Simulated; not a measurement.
# HfCo, r2SCAN: a self-consistent calculation at fixed positions

Program: an electronic-structure code (development build), plane waves with its own PAW datasets. The cell is a slab in vacuum. It was generated, and needn't be a real material.

## Input

Lengths are in Å, energies in eV and positions fractional. Keys for the starting density, mixing and convergence are left out.

```yaml
crystal:
  lattice:
    - [3.151882, 0.0, 0.0]
    - [0.130095, -3.084747, 0.0]
    - [0.0, 0.0, 19.01208986]
  atoms:
    - { symbol: Hf, position: [0.513284, 0.516399, 0.44708394] }
    - { symbol: Co, position: [0.982736, 0.107154, 0.55291606] }
kpoints:
  mp_grid: { grid: [6, 6, 1], shift: [0.0, 0.5, 0.0] }
magnetization:
  spin_polarized: false
scf:
  occupations: { method: gaussian, width: 0.1674 }
  lower_state_search: "off"
hamiltonian:
  pseudopotentials: { kind: paw }
  xc: r2scan
efield:
  axis: 3
  dipole_correction: true
  amplitude: 0.084
basis:
  ecutwfc: 500
```

## Result

- Free energy: -20860.4761 eV per cell, -10430.2380 eV per atom (its zero depends on the PAW datasets)
- Energy extrapolated to zero smearing: -20860.4472 eV per cell
- Valence electrons: 43
- k-points at the start of the run: 18
- Spin: not polarised

Electrons near each atom are the smooth valence density's integral over a sphere (radii in Å: Hf 1.40, Co 1.39). The spheres may overlap, only waves up to 11 Å⁻¹ are summed, and the values aren't ionic charges.

| Atom | Electrons |
|---|---|
| Hf 1 | 23.74 |
| Co 2 | 16.12 |

Long-wave Fourier components of the smooth valence density, as its integral over the cell times exp(-iG·r), in electrons:

| h k l | d, Å | Re | Im |
|---|---|---|---|
| 0 0 1 | 19.012 | -40.2 | -2.89 |
| 0 0 2 | 9.506 | 32.4 | 5.12 |
| 0 0 3 | 6.337 | -21.3 | -6.33 |
| 0 0 4 | 4.753 | 8.95 | 6.49 |
| 0 0 5 | 3.802 | 2.82 | -5.79 |
| 0 0 6 | 3.169 | -12.5 | 4.54 |
| 1 0 0 | 3.149 | -4.89 | 2.88 |
| 1 0 1 | 3.107 | 4.60 | 7.03 |
| 1 0 -1 | 3.107 | 4.55 | -12.4 |
| 0 1 0 | 3.085 | -7.43 | -6.17 |
| 0 1 1 | 3.045 | 10.1 | 14.5 |
| 0 1 -1 | 3.045 | 3.84 | -2.94 |
| 1 0 2 | 2.989 | -3.73 | -15.9 |
| 1 0 -2 | 2.989 | -3.64 | 20.3 |

This state isn't known to be the ground state.
